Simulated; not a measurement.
# DyO6ReBa2, a composed functional: a self-consistent calculation at fixed positions

Program: an electronic-structure code (development build), plane waves with its own PAW datasets. The cell is strained, with displaced atoms. It was generated, and needn't be a real material.

## Input

Lengths are in Å, energies in eV and positions fractional. Keys for the starting density, mixing and convergence are left out.

```yaml
crystal:
  lattice:
    - [0.062841, 4.272024, 4.281057]
    - [4.278113, 0.032291, 4.311606]
    - [4.285156, 4.309616, 0.025248]
  atoms:
    - { symbol: Dy, position: [0.463598, 0.541112, 0.478326] }
    - { symbol: O, position: [0.830335, 0.199174, 0.20074] }
    - { symbol: O, position: [0.205794, 0.764874, 0.279473] }
    - { symbol: O, position: [0.265131, 0.76335, 0.712688] }
    - { symbol: O, position: [0.699101, 0.24405, 0.773525] }
    - { symbol: O, position: [0.255564, 0.267991, 0.690402] }
    - { symbol: O, position: [0.773421, 0.755765, 0.240181] }
    - { symbol: Re, position: [0.969933, 0.992241, 0.009499] }
    - { symbol: Ba, position: [0.242434, 0.21585, 0.264104] }
    - { symbol: Ba, position: [0.818728, 0.744707, 0.712346] }
kpoints:
  mp_grid: { grid: [4, 4, 4], shift: [0.5, 0.0, 0.5] }
magnetization:
  spin_polarized: false
scf:
  occupations: { method: fermi_dirac }
  lower_state_search: standard
hamiltonian:
  pseudopotentials: { kind: paw }
  xc: { exchange: r2scan, correlation: pbe }
basis:
  ecutwfc: 500
```

## Result

- Free energy: -36839.2540 eV per cell, -3683.9254 eV per atom (its zero depends on the PAW datasets)
- Energy extrapolated to zero smearing: -36839.1036 eV per cell
- Valence electrons: 91
- k-points at the start of the run: 32
- Spin: not polarised

Electrons near each atom are the smooth valence density's integral over a sphere (radii in Å: Dy 1.40, O 0.95, Re 1.40, Ba 1.40). The spheres may overlap, only waves up to 11 Å⁻¹ are summed, and the values aren't ionic charges.

| Atom | Electrons |
|---|---|
| Dy 1 | 18.57 |
| O 2 | 5.85 |
| O 3 | 5.81 |
| O 4 | 5.77 |
| O 5 | 5.65 |
| O 6 | 5.69 |
| O 7 | 5.79 |
| Re 8 | 14.18 |
| Ba 9 | 7.36 |
| Ba 10 | 7.40 |

Long-wave Fourier components of the smooth valence density, as its integral over the cell times exp(-iG·r), in electrons:

| h k l | d, Å | Re | Im |
|---|---|---|---|
| 1 1 1 | 4.976 | -5.87 | 0.31 |
| 0 0 1 | 4.937 | -8.30 | -3.00 |
| 0 1 0 | 4.926 | -0.61 | 5.07 |
| 1 0 0 | 4.879 | 0.83 | -3.09 |
| 1 1 0 | 4.283 | 25.4 | 5.48 |
| 1 0 1 | 4.274 | 24.0 | 7.82 |
| 0 1 1 | 4.250 | 26.5 | -8.65 |
| 1 1 2 | 3.039 | 18.2 | 4.25 |
| 1 2 1 | 3.037 | 18.5 | -0.18 |
| 0 1 -1 | 3.028 | 17.7 | -3.73 |
| 2 1 1 | 3.023 | 17.2 | 0.79 |
| 1 0 -1 | 2.997 | 18.5 | 13.2 |
| 1 -1 0 | 2.989 | 18.2 | 5.24 |
| 2 2 1 | 2.593 | -5.27 | 1.41 |

This state isn't known to be the ground state.
